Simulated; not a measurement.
# Co2ScSn, PBE: a self-consistent calculation at fixed positions

Program: an electronic-structure code (development build), plane waves with its own PAW datasets. The cell is strained, with displaced atoms. It was generated, and needn't be a real material.

## Input

Lengths are in Å, energies in eV and positions fractional. Keys for the starting density, mixing and convergence are left out.

```yaml
crystal:
  lattice:
    - [-0.003593, 3.115744, 3.112654]
    - [3.114293, 0.007226, 3.101836]
    - [3.12083, 3.111462, 0.000689]
  atoms:
    - { symbol: Co, position: [0.284317, 0.223223, 0.27997] }
    - { symbol: Co, position: [0.742053, 0.782975, 0.726155] }
    - { symbol: Sc, position: [0.52986, 0.511582, 0.481951] }
    - { symbol: Sn, position: [0.003598, 0.019481, 0.940986] }
kpoints:
  mp_grid: { grid: [5, 5, 5], shift: [0.0, 0.5, 0.0] }
magnetization:
  spin_polarized: false
scf:
  occupations: { method: fermi_dirac }
  lower_state_search: "off"
hamiltonian:
  pseudopotentials: { kind: paw }
  xc: pbe
basis:
  ecutwfc: 420
```

## Result

- Free energy: -18413.3191 eV per cell, -4603.3298 eV per atom (its zero depends on the PAW datasets)
- Energy extrapolated to zero smearing: -18413.2527 eV per cell
- Valence electrons: 59
- k-points at the start of the run: 63
- Spin: not polarised

Electrons near each atom are the smooth valence density's integral over a sphere (radii in Å: Co 1.39, Sc 1.40, Sn 1.40). The spheres may overlap, only waves up to 11 Å⁻¹ are summed, and the values aren't ionic charges.

| Atom | Electrons |
|---|---|
| Co 1 | 16.82 |
| Co 2 | 16.76 |
| Sc 3 | 9.81 |
| Sn 4 | 12.56 |

Long-wave Fourier components of the smooth valence density, as the integral over the cell of the density times exp(-iG·r), in electrons:

| h k l | d, Å | Re | Im |
|---|---|---|---|
| 1 0 0 | 3.601 | -1.45 | 1.46 |
| 1 1 1 | 3.595 | 5.04 | 2.80 |
| 0 0 1 | 3.594 | -3.18 | 2.66 |
| 0 1 0 | 3.584 | 7.18 | -0.71 |
| 0 1 1 | 3.119 | -11.0 | 3.37 |
| 1 0 1 | 3.110 | -10.0 | 4.93 |
| 1 1 0 | 3.107 | -10.9 | -0.30 |
| 1 0 -1 | 2.205 | 30.5 | -4.93 |
| 1 1 2 | 2.203 | 29.1 | 0.33 |
| 2 1 1 | 2.202 | 29.8 | -4.41 |
| 1 -1 0 | 2.201 | 30.0 | -1.19 |
| 1 2 1 | 2.198 | 30.7 | -3.28 |
| 0 1 -1 | 2.194 | 29.0 | -3.60 |
| 1 -1 -1 | 1.882 | 3.69 | -0.57 |

This state isn't known to be the ground state. Spin polarisation was switched off, and a magnetic state may lie much lower.
